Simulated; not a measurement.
# YS, a composed functional: a self-consistent calculation at fixed positions

Program: an electronic-structure code (development build), plane waves with its own PAW datasets. The cell is a crystal's, with a point defect. It was generated, and needn't be a real material.

## Input

Lengths are in Å, energies in eV and positions fractional. Keys for the starting density, mixing and convergence are left out.

```yaml
crystal:
  lattice:
    - [0.017424, 2.708666, 2.665978]
    - [2.90468, -0.013167, 2.696568]
    - [2.799376, 2.633953, 0.092138]
  atoms:
    - { symbol: "Y", position: [0.936608, 0.080679, 0.047069] }
    - { symbol: S, position: [0.538071, 0.494897, 0.48246] }
kpoints:
  mp_grid: { grid: [6, 6, 6], shift: [0.5, 0.5, 0.5] }
magnetization:
  spin_polarized: false
scf:
  occupations: { method: fermi_dirac }
  lower_state_search: "off"
hamiltonian:
  pseudopotentials: { kind: paw }
  xc: { exchange: slater, correlation: lda }
basis:
  ecutwfc: 420
```

## Result

- Free energy: -4618.9190 eV per cell, -2309.4595 eV per atom (its zero depends on the PAW datasets)
- Energy extrapolated to zero smearing: -4618.9061 eV per cell
- Valence electrons: 17
- k-points at the start of the run: 108
- Spin: not polarised

Electrons near each atom are the smooth valence density's integral over a sphere (radii in Å: Y 1.40, S 1.32). The spheres may overlap, only waves up to 11 Å⁻¹ are summed, and the values aren't ionic charges.

| Atom | Electrons |
|---|---|
| Y 1 | 9.17 |
| S 2 | 5.61 |

Long-wave Fourier components of the smooth valence density, as its integral over the cell times exp(-iG·r), in electrons:

| h k l | d, Å | Re | Im |
|---|---|---|---|
| 0 1 0 | 3.186 | 2.00 | -2.88 |
| 1 1 1 | 3.172 | 2.25 | -1.95 |
| 1 0 0 | 3.144 | 2.35 | 2.89 |
| 0 0 1 | 3.031 | 2.41 | -1.88 |
| 0 1 1 | 2.840 | 5.83 | -3.23 |
| 1 0 1 | 2.676 | 6.67 | 0.20 |
| 1 1 0 | 2.633 | 6.45 | -0.91 |
| 1 -1 0 | 1.980 | 2.48 | 1.94 |
| 1 2 1 | 1.976 | 2.45 | -2.19 |
| 1 1 2 | 1.917 | 2.61 | -1.63 |
| 2 1 1 | 1.900 | 3.14 | -0.23 |
| 1 0 -1 | 1.888 | 2.48 | 1.36 |
| 0 1 -1 | 1.855 | 2.89 | -0.53 |
| 0 2 1 | 1.725 | 0.29 | -1.99 |

This state isn't known to be the ground state.
